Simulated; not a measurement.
# Cu2CsGe2, PBE: a self-consistent calculation at fixed positions

Program: an electronic-structure code (development build), plane waves with its own PAW datasets. The cell is a known structure type with other elements put in, then strained and with its atoms displaced. It was generated, and needn't be a real material.

## Input

Lengths are in Å, energies in eV and positions fractional. Keys for the starting density, mixing and convergence are left out.

```yaml
crystal:
  lattice:
    - [-0.014772, 4.183849, 0.066139]
    - [4.281448, -0.014772, 0.042476]
    - [2.078383, 1.998968, -5.538536]
  atoms:
    - { symbol: Cu, position: [0.398549, 0.384706, 0.22295] }
    - { symbol: Cu, position: [0.633804, 0.605226, 0.759193] }
    - { symbol: Cs, position: [0.001589, 0.001978, 0.987979] }
    - { symbol: Ge, position: [0.743073, 0.251318, 0.497707] }
    - { symbol: Ge, position: [0.242033, 0.747477, 0.516164] }
kpoints:
  mp_grid: { grid: [5, 5, 3], shift: [0.5, 0.5, 0.0] }
magnetization:
  spin_polarized: false
scf:
  occupations: { method: fermi_dirac }
hamiltonian:
  pseudopotentials: { kind: paw }
  xc: pbe
basis:
  ecutwfc: 420
```

## Result

- Free energy: -27509.3485 eV per cell, -5501.8697 eV per atom (its zero depends on the PAW datasets)
- Energy extrapolated to zero smearing: -27509.3005 eV per cell
- Valence electrons: 75
- k-points at the start of the run: 38
- Spin: not polarised

Electrons near each atom are the smooth valence density's integral over a sphere (radii in Å: Cu 1.40, Cs 1.40, Ge 1.40). The spheres may overlap, only waves up to 11 Å⁻¹ are summed, and the values aren't ionic charges.

| Atom | Electrons |
|---|---|
| Cu 1 | 18.49 |
| Cu 2 | 18.66 |
| Cs 3 | 6.76 |
| Ge 4 | 12.87 |
| Ge 5 | 12.88 |

Long-wave Fourier components of the smooth valence density, as its integral over the cell times exp(-iG·r), in electrons:

| h k l | d, Å | Re | Im |
|---|---|---|---|
| 0 0 1 | 5.590 | -14.2 | 1.77 |
| 0 1 0 | 4.025 | -20.5 | -0.85 |
| 0 1 1 | 3.971 | -19.6 | -1.72 |
| 1 0 0 | 3.958 | -19.0 | 2.39 |
| 1 0 1 | 3.878 | -18.4 | 1.40 |
| 1 -1 0 | 3.003 | 12.5 | -4.70 |
| 1 1 1 | 2.981 | 12.7 | -0.39 |
| 0 1 -1 | 2.839 | 19.5 | -0.54 |
| 1 0 -1 | 2.826 | 17.8 | -2.94 |
| 0 0 2 | 2.795 | -6.56 | -4.30 |
| 0 1 2 | 2.783 | 21.3 | 2.63 |
| 1 0 2 | 2.740 | 16.2 | 0.58 |
| 1 1 0 | 2.670 | 24.0 | 0.60 |
| 1 -1 -1 | 2.655 | 21.8 | 1.04 |

This state isn't known to be the ground state.
